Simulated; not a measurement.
# Y4B24, a composed functional: a self-consistent calculation at fixed positions

Program: an electronic-structure code (development build), plane waves with its own PAW datasets. The cell is strained, with displaced atoms. It was generated, and needn't be a real material.

## Input

Lengths are in Å, energies in eV and positions fractional. Keys for the starting density, mixing and convergence are left out.

```yaml
crystal:
  lattice:
    - [8.243151, -0.170302, -0.070631]
    - [-0.170302, 8.390892, 0.10587]
    - [-0.035316, 0.052935, 4.084965]
  atoms:
    - { symbol: "Y", position: [0.992615, 0.975506, 0.978087] }
    - { symbol: "Y", position: [0.998892, 0.497366, 0.979963] }
    - { symbol: "Y", position: [0.534058, 0.026092, 0.974495] }
    - { symbol: "Y", position: [0.486421, 0.491949, 0.985242] }
    - { symbol: B, position: [0.251121, 0.248974, 0.17343] }
    - { symbol: B, position: [0.260253, 0.718872, 0.211575] }
    - { symbol: B, position: [0.769837, 0.245173, 0.218055] }
    - { symbol: B, position: [0.750097, 0.757709, 0.190114] }
    - { symbol: B, position: [0.250377, 0.224179, 0.814026] }
    - { symbol: B, position: [0.266563, 0.777119, 0.835746] }
    - { symbol: B, position: [0.72551, 0.233381, 0.801505] }
    - { symbol: B, position: [0.775596, 0.741245, 0.788721] }
    - { symbol: B, position: [0.115055, 0.241638, 0.534588] }
    - { symbol: B, position: [0.10107, 0.761946, 0.501453] }
    - { symbol: B, position: [0.599054, 0.249782, 0.485548] }
    - { symbol: B, position: [0.598418, 0.744672, 0.470563] }
    - { symbol: B, position: [0.429742, 0.210923, 0.520865] }
    - { symbol: B, position: [0.366659, 0.741845, 0.493742] }
    - { symbol: B, position: [0.917787, 0.251849, 0.496166] }
    - { symbol: B, position: [0.883552, 0.741672, 0.47567] }
    - { symbol: B, position: [0.270565, 0.093254, 0.479109] }
    - { symbol: B, position: [0.238625, 0.595708, 0.482853] }
    - { symbol: B, position: [0.749566, 0.077861, 0.50339] }
    - { symbol: B, position: [0.732382, 0.595023, 0.53628] }
    - { symbol: B, position: [0.252338, 0.39976, 0.508781] }
    - { symbol: B, position: [0.256651, 0.889648, 0.466367] }
    - { symbol: B, position: [0.785774, 0.401437, 0.537643] }
    - { symbol: B, position: [0.750821, 0.896793, 0.474936] }
kpoints:
  mp_grid: { grid: [3, 2, 5], shift: [0.5, 0.0, 0.0] }
magnetization:
  spin_polarized: false
scf:
  occupations: { method: gaussian, width: 0.0216 }
  lower_state_search: "off"
hamiltonian:
  pseudopotentials: { kind: paw }
  xc:
    exchange: { pbe: { weight: 1.0, kappa: 0.894, mu: 0.201 } }
    correlation: lda
basis:
  ecutwfc: 420
```

## Result

- Free energy: -19355.5488 eV per cell, -691.2696 eV per atom (its zero depends on the PAW datasets)
- Energy extrapolated to zero smearing: -19355.5482 eV per cell
- Valence electrons: 116
- k-points at the start of the run: 16
- Spin: not polarised

Electrons near each atom are the smooth valence density's integral over a sphere (radii in Å: Y 1.40, B 1.15). The spheres may overlap, only waves up to 11 Å⁻¹ are summed, and the values aren't ionic charges.

| Atom | Electrons |
|---|---|
| Y 1 | 8.77 |
| Y 2 | 8.76 |
| Y 3 | 8.91 |
| Y 4 | 8.73 |
| B 5 | 3.47 |
| B 6 | 4.17 |
| B 7 | 3.50 |
| B 8 | 3.76 |
| B 9 | 3.74 |
| B 10 | 3.41 |
| B 11 | 3.48 |
| B 12 | 3.75 |
| B 13 | 3.69 |
| B 14 | 3.40 |
| B 15 | 3.76 |
| B 16 | 3.36 |
| B 17 | 3.63 |
| B 18 | 4.18 |
| B 19 | 3.48 |
| B 20 | 3.88 |
| B 21 | 3.56 |
| B 22 | 3.82 |
| B 23 | 3.49 |
| B 24 | 3.59 |
| B 25 | 3.29 |
| B 26 | 3.78 |
| B 27 | 3.38 |
| B 28 | 3.82 |

Long-wave Fourier components of the smooth valence density, as its integral over the cell times exp(-iG·r), in electrons:

| h k l | d, Å | Re | Im |
|---|---|---|---|
| 0 1 0 | 8.384 | 1.16 | -0.22 |
| 1 0 0 | 8.237 | 0.01 | 1.34 |
| 1 -1 0 | 5.999 | -1.07 | -0.56 |
| 1 1 0 | 5.760 | -0.70 | 5.81 |
| 0 2 0 | 4.192 | 0.80 | -1.59 |
| 2 0 0 | 4.119 | -0.29 | 0.79 |
| 0 0 1 | 4.084 | 0.89 | 3.06 |
| 1 -2 0 | 3.799 | 0.36 | -3.86 |
| 2 -1 0 | 3.757 | 0.63 | -0.37 |
| 0 1 1 | 3.708 | 1.49 | -0.97 |
| 1 0 -1 | 3.683 | 1.08 | 0.36 |
| 1 2 0 | 3.676 | -0.01 | 6.71 |
| 2 1 0 | 3.639 | -2.59 | -5.62 |
| 0 1 -1 | 3.635 | -2.19 | -1.10 |

This state isn't known to be the ground state.
